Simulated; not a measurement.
# AgCd, PBE: a self-consistent calculation at fixed positions

Program: an electronic-structure code (development build), plane waves with its own PAW datasets. The cell is a known structure type with other elements put in, at an estimated volume. It was generated, and needn't be a real material.

## Input

Lengths are in Å, energies in eV and positions fractional. Keys for the starting density, mixing and convergence are left out.

```yaml
crystal:
  lattice:
    - [3.422958, 0.0, 0.0]
    - [0.0, 3.422958, 0.0]
    - [0.0, 0.0, 3.422958]
  atoms:
    - { symbol: Ag, position: [0.0, 0.0, 0.0] }
    - { symbol: Cd, position: [0.5, 0.5, 0.5] }
kpoints:
  mp_grid: { grid: [5, 5, 5], shift: [0.0, 0.0, 0.0] }
magnetization:
  spin_polarized: false
scf:
  occupations: { method: fermi_dirac }
  lower_state_search: "off"
hamiltonian:
  pseudopotentials: { kind: paw }
  xc: pbe
basis:
  ecutwfc: 420
```

## Result

- Free energy: -15845.1609 eV per cell, -7922.5804 eV per atom (its zero depends on the PAW datasets)
- Energy extrapolated to zero smearing: -15845.1550 eV per cell
- Valence electrons: 39
- k-points at the start of the run: 10
- Spin: not polarised

Electrons near each atom are the smooth valence density's integral over a sphere (radii in Å: Ag 1.40, Cd 1.40). The spheres may overlap, only waves up to 11 Å⁻¹ are summed, and the values aren't ionic charges.

| Atom | Electrons |
|---|---|
| Ag 1 | 18.01 |
| Cd 2 | 18.70 |

Long-wave Fourier components of the smooth valence density, as its integral over the cell times exp(-iG·r), in electrons:

| h k l | d, Å | Re | Im |
|---|---|---|---|
| 0 0 1 | 3.423 | -0.81 | 0.00 |
| 0 1 0 | 3.423 | -0.81 | 0.00 |
| 1 0 0 | 3.423 | -0.81 | 0.00 |
| 0 1 1 | 2.420 | 21.8 | 0.00 |
| 0 1 -1 | 2.420 | 21.8 | 0.00 |
| 1 0 1 | 2.420 | 21.8 | 0.00 |
| 1 0 -1 | 2.420 | 21.8 | 0.00 |
| 1 1 0 | 2.420 | 21.8 | 0.00 |
| 1 -1 0 | 2.420 | 21.8 | 0.00 |
| 1 1 1 | 1.976 | -0.88 | 0.00 |
| 1 1 -1 | 1.976 | -0.88 | 0.00 |
| 1 -1 1 | 1.976 | -0.88 | 0.00 |
| 1 -1 -1 | 1.976 | -0.88 | 0.00 |
| 0 0 2 | 1.712 | 14.0 | 0.00 |

This state isn't known to be the ground state.
